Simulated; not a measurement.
# Rb2NaVCl6, a composed functional: a self-consistent calculation at fixed positions

Program: an electronic-structure code (development build), plane waves with its own PAW datasets. The cell is a known structure type with other elements put in, at an estimated volume. It was generated, and needn't be a real material.

## Input

Lengths are in Å, energies in eV and positions fractional. Keys for the starting density, mixing and convergence are left out.

```yaml
crystal:
  lattice:
    - [0.0, 5.21894, 5.21894]
    - [5.21894, 0.0, 5.21894]
    - [5.21894, 5.21894, 0.0]
  atoms:
    - { symbol: Rb, position: [0.25, 0.25, 0.25] }
    - { symbol: Rb, position: [0.75, 0.75, 0.75] }
    - { symbol: Na, position: [0.5, 0.5, 0.5] }
    - { symbol: V, position: [0.0, 0.0, 0.0] }
    - { symbol: Cl, position: [0.23135, 0.76865, 0.76865] }
    - { symbol: Cl, position: [0.76865, 0.23135, 0.76865] }
    - { symbol: Cl, position: [0.76865, 0.23135, 0.23135] }
    - { symbol: Cl, position: [0.23135, 0.76865, 0.23135] }
    - { symbol: Cl, position: [0.76865, 0.76865, 0.23135] }
    - { symbol: Cl, position: [0.23135, 0.23135, 0.76865] }
kpoints:
  mp_grid: { grid: [2, 2, 2], shift: [0, 0, 0] }
magnetization:
  spin_polarized: false
scf:
  occupations: { method: gaussian, width: 0.0172 }
hamiltonian:
  pseudopotentials: { kind: paw }
  xc:
    exchange: pbe
    correlation: pbe
    exx: { coeff: 0.326, omega: 0.313 }
basis:
  ecutwfc: 420
```

## Result

The hybrid ran on the mesh above. Its free energy and density were then corrected to a 3×3×3 mesh, by adding the change that a PBE run showed between the two meshes.

- Free energy: -17435.9466 eV per cell, -1743.5947 eV per atom (its zero depends on the PAW datasets)
- Valence electrons: 82
- k-points at the start of the run: 3
- Spin: not polarised

Electrons near each atom are the smooth valence density's integral over a sphere (radii in Å: Rb 1.40, Na 1.40, V 1.40, Cl 1.28). The spheres may overlap, only waves up to 11 Å⁻¹ are summed, and the values aren't ionic charges.

| Atom | Electrons |
|---|---|
| Rb 1 | 7.43 |
| Rb 2 | 7.43 |
| Na 3 | 8.22 |
| V 4 | 11.93 |
| Cl 5 | 6.25 |
| Cl 6 | 6.25 |
| Cl 7 | 6.25 |
| Cl 8 | 6.25 |
| Cl 9 | 6.25 |
| Cl 10 | 6.25 |

Long-wave Fourier components of the smooth valence density, as its integral over the cell times exp(-iG·r), in electrons:

| h k l | d, Å | Re | Im |
|---|---|---|---|
| 0 0 1 | 6.026 | 7.39 | 0.00 |
| 0 1 0 | 6.026 | 7.39 | 0.00 |
| 1 0 0 | 6.026 | 7.39 | 0.00 |
| 1 1 1 | 6.026 | 7.39 | 0.00 |
| 0 1 1 | 5.219 | 16.9 | 0.00 |
| 1 0 1 | 5.219 | 16.9 | 0.00 |
| 1 1 0 | 5.219 | 16.9 | 0.00 |
| 0 1 -1 | 3.690 | 18.2 | 0.00 |
| 1 0 -1 | 3.690 | 18.2 | 0.00 |
| 1 1 2 | 3.690 | 18.2 | 0.00 |
| 1 2 1 | 3.690 | 18.2 | 0.00 |
| 1 -1 0 | 3.690 | 18.2 | 0.00 |
| 2 1 1 | 3.690 | 18.2 | 0.00 |
| 1 1 -1 | 3.147 | 0.80 | 0.00 |

This state isn't known to be the ground state.
